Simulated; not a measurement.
# GaP, PBE0: a self-consistent calculation at fixed positions

Program: an electronic-structure code (development build), plane waves with its own PAW datasets. The cell is strained, with displaced atoms. It was generated, and needn't be a real material.

## Input

Lengths are in Å, energies in eV and positions fractional. Keys for the starting density, mixing and convergence are left out.

```yaml
crystal:
  lattice:
    - [0.002245, 2.775016, 2.773186]
    - [2.769562, 0.001458, 2.773973]
    - [2.776912, 2.783153, -0.005892]
  atoms:
    - { symbol: Ga, position: [0.056858, 0.985305, 0.96163] }
    - { symbol: P, position: [0.243018, 0.277424, 0.228721] }
kpoints:
  mp_grid: { grid: [3, 3, 3], shift: [0, 0, 0] }
magnetization:
  spin_polarized: false
scf:
  occupations: { method: cold, width: 0.0713 }
hamiltonian:
  pseudopotentials: { kind: paw }
  xc: pbe0
basis:
  ecutwfc: 420
```

## Result

The hybrid ran on the mesh above. Its free energy and density were then corrected to a 6×6×6 mesh, by adding the change that a PBE run showed between the two meshes.

- Free energy: -4540.6705 eV per cell, -2270.3352 eV per atom (its zero depends on the PAW datasets)
- Valence electrons: 18
- k-points at the start of the run: 14
- Spin: not polarised

Electrons near each atom are the smooth valence density's integral over a sphere (radii in Å: Ga 1.40, P 1.39). The spheres may overlap, only waves up to 11 Å⁻¹ are summed, and the values aren't ionic charges.

| Atom | Electrons |
|---|---|
| Ga 1 | 12.14 |
| P 2 | 4.64 |

Long-wave Fourier components of the smooth valence density, as its integral over the cell times exp(-iG·r), in electrons:

| h k l | d, Å | Re | Im |
|---|---|---|---|
| 0 0 1 | 3.213 | 9.40 | 0.15 |
| 1 1 1 | 3.204 | 9.36 | 1.86 |
| 0 1 0 | 3.202 | 8.97 | -1.22 |
| 1 0 0 | 3.201 | 8.85 | -5.31 |
| 1 0 1 | 2.778 | 7.16 | -1.27 |
| 1 1 0 | 2.776 | 6.90 | -2.08 |
| 0 1 1 | 2.772 | 6.72 | 2.89 |
| 0 1 -1 | 1.966 | 6.98 | -1.08 |
| 1 1 2 | 1.966 | 6.92 | 1.51 |
| 1 0 -1 | 1.964 | 5.92 | -3.92 |
| 2 1 1 | 1.962 | 6.62 | -2.57 |
| 1 2 1 | 1.960 | 7.02 | 0.44 |
| 1 -1 0 | 1.959 | 6.39 | -2.96 |
| 1 0 2 | 1.678 | 5.91 | 0.58 |

This state isn't known to be the ground state.
